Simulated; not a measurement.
# GaMn3C, PBE: a self-consistent calculation at fixed positions

Program: an electronic-structure code (development build), plane waves with its own PAW datasets. The cell matches entry 1008110 of the Crystallography Open Database, at 1.027 times its volume per atom.

## Input

Lengths are in Å, energies in eV and positions fractional. Keys for the starting density, mixing and convergence are left out.

```yaml
crystal:
  lattice:
    - [3.930544, 0.0, 0.0]
    - [0.0, 3.930544, 0.0]
    - [0.0, 0.0, 3.930544]
  atoms:
    - { symbol: Ga, position: [0.0, 0.0, 0.0] }
    - { symbol: Mn, position: [0.0, 0.5, 0.5] }
    - { symbol: Mn, position: [0.5, 0.0, 0.5] }
    - { symbol: Mn, position: [0.5, 0.5, 0.0] }
    - { symbol: C, position: [0.5, 0.5, 0.5] }
kpoints:
  mp_grid: { grid: [5, 5, 5], shift: [0.0, 0.0, 0.0] }
magnetization:
  spin_polarized: false
scf:
  occupations: { method: fermi_dirac }
  lower_state_search: "off"
hamiltonian:
  pseudopotentials: { kind: paw }
  xc: pbe
basis:
  ecutwfc: 420
```

## Result

- Free energy: -15730.2131 eV per cell, -3146.0426 eV per atom (its zero depends on the PAW datasets)
- Energy extrapolated to zero smearing: -15730.0529 eV per cell
- Valence electrons: 62
- k-points at the start of the run: 10
- Spin: not polarised

Electrons near each atom are the smooth valence density's integral over a sphere (radii in Å: Ga 1.40, Mn 1.40, C 1.06). The spheres may overlap, only waves up to 11 Å⁻¹ are summed, and the values aren't ionic charges.

| Atom | Electrons |
|---|---|
| Ga 1 | 12.06 |
| Mn 2 | 14.92 |
| Mn 3 | 14.92 |
| Mn 4 | 14.92 |
| C 5 | 4.18 |

Long-wave Fourier components of the smooth valence density, as its integral over the cell times exp(-iG·r), in electrons:

| h k l | d, Å | Re | Im |
|---|---|---|---|
| 0 0 1 | 3.930 | -4.57 | 0.00 |
| 0 1 0 | 3.930 | -4.57 | 0.00 |
| 1 0 0 | 3.930 | -4.57 | 0.00 |
| 0 1 1 | 2.779 | 0.94 | 0.00 |
| 0 1 -1 | 2.779 | 0.94 | 0.00 |
| 1 0 1 | 2.779 | 0.94 | 0.00 |
| 1 0 -1 | 2.779 | 0.94 | 0.00 |
| 1 1 0 | 2.779 | 0.94 | 0.00 |
| 1 -1 0 | 2.779 | 0.94 | 0.00 |
| 1 1 1 | 2.269 | 31.2 | 0.00 |
| 1 1 -1 | 2.269 | 31.2 | 0.00 |
| 1 -1 1 | 2.269 | 31.2 | 0.00 |
| 1 -1 -1 | 2.269 | 31.2 | 0.00 |
| 0 0 2 | 1.965 | 29.9 | 0.00 |

This state isn't known to be the ground state.
